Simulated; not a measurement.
# Cs4H4, a composed functional: a self-consistent calculation at fixed positions

Program: an electronic-structure code (development build), plane waves with its own PAW datasets. The cell is strained, with displaced atoms. It was generated, and needn't be a real material.

## Input

Lengths are in Å, energies in eV and positions fractional. Keys for the starting density, mixing and convergence are left out.

```yaml
crystal:
  lattice:
    - [-6.416341, -0.17275, 0.043155]
    - [-0.043155, -0.263265, 6.47384]
    - [3.402498, 6.862228, -3.521762]
  atoms:
    - { symbol: Cs, position: [0.994088, 0.00372, 0.014117] }
    - { symbol: Cs, position: [0.491997, 0.496565, 0.010438] }
    - { symbol: Cs, position: [0.730876, 0.212849, 0.506636] }
    - { symbol: Cs, position: [0.279305, 0.785462, 0.538573] }
    - { symbol: H, position: [0.763357, 0.766015, 0.516117] }
    - { symbol: H, position: [0.216574, 0.272432, 0.495498] }
    - { symbol: H, position: [0.027557, 0.571861, 0.045685] }
    - { symbol: H, position: [0.523968, 0.031071, 0.028723] }
kpoints:
  mp_grid: { grid: [2, 2, 2], shift: [0, 0, 0] }
magnetization:
  spin_polarized: false
scf:
  occupations: { method: fermi_dirac }
hamiltonian:
  pseudopotentials: { kind: paw }
  xc:
    exchange: pbe
    correlation: pbe
    exx: { coeff: 0.402, omega: 0.33 }
basis:
  ecutwfc: 420
```

## Result

The hybrid ran on the mesh above. Its free energy and density were then corrected to a 3×3×3 mesh, by adding the change that a PBE run showed between the two meshes.

- Free energy: -22779.3409 eV per cell, -2847.4176 eV per atom (its zero depends on the PAW datasets)
- Valence electrons: 40
- k-points at the start of the run: 8
- Spin: not polarised

Electrons near each atom are the smooth valence density's integral over a sphere (radii in Å: Cs 1.40, H 0.66). The spheres may overlap, only waves up to 11 Å⁻¹ are summed, and the values aren't ionic charges.

| Atom | Electrons |
|---|---|
| Cs 1 | 6.69 |
| Cs 2 | 6.69 |
| Cs 3 | 6.69 |
| Cs 4 | 6.69 |
| H 5 | 0.59 |
| H 6 | 0.58 |
| H 7 | 0.59 |
| H 8 | 0.59 |

Long-wave Fourier components of the smooth valence density, as its integral over the cell times exp(-iG·r), in electrons:

| h k l | d, Å | Re | Im |
|---|---|---|---|
| 0 0 1 | 6.621 | 0.10 | 0.40 |
| 0 1 -1 | 5.996 | -1.38 | -0.23 |
| 1 0 -1 | 5.891 | 0.46 | 0.22 |
| 1 0 0 | 5.655 | -1.54 | -0.03 |
| 0 1 0 | 5.631 | 2.89 | 0.03 |
| 1 1 -1 | 4.573 | 0.50 | 0.61 |
| 1 -1 0 | 4.526 | 0.00 | 0.90 |
| 1 1 -2 | 3.939 | 13.5 | 4.05 |
| 0 1 -2 | 3.788 | -0.06 | 0.12 |
| 1 -1 1 | 3.770 | 13.2 | -1.95 |
| 1 0 -2 | 3.727 | 0.34 | 0.43 |
| 1 -1 -1 | 3.704 | 12.9 | 0.71 |
| 1 1 0 | 3.608 | 12.1 | 1.15 |
| 1 0 1 | 3.550 | 1.54 | -0.63 |

This state isn't known to be the ground state.
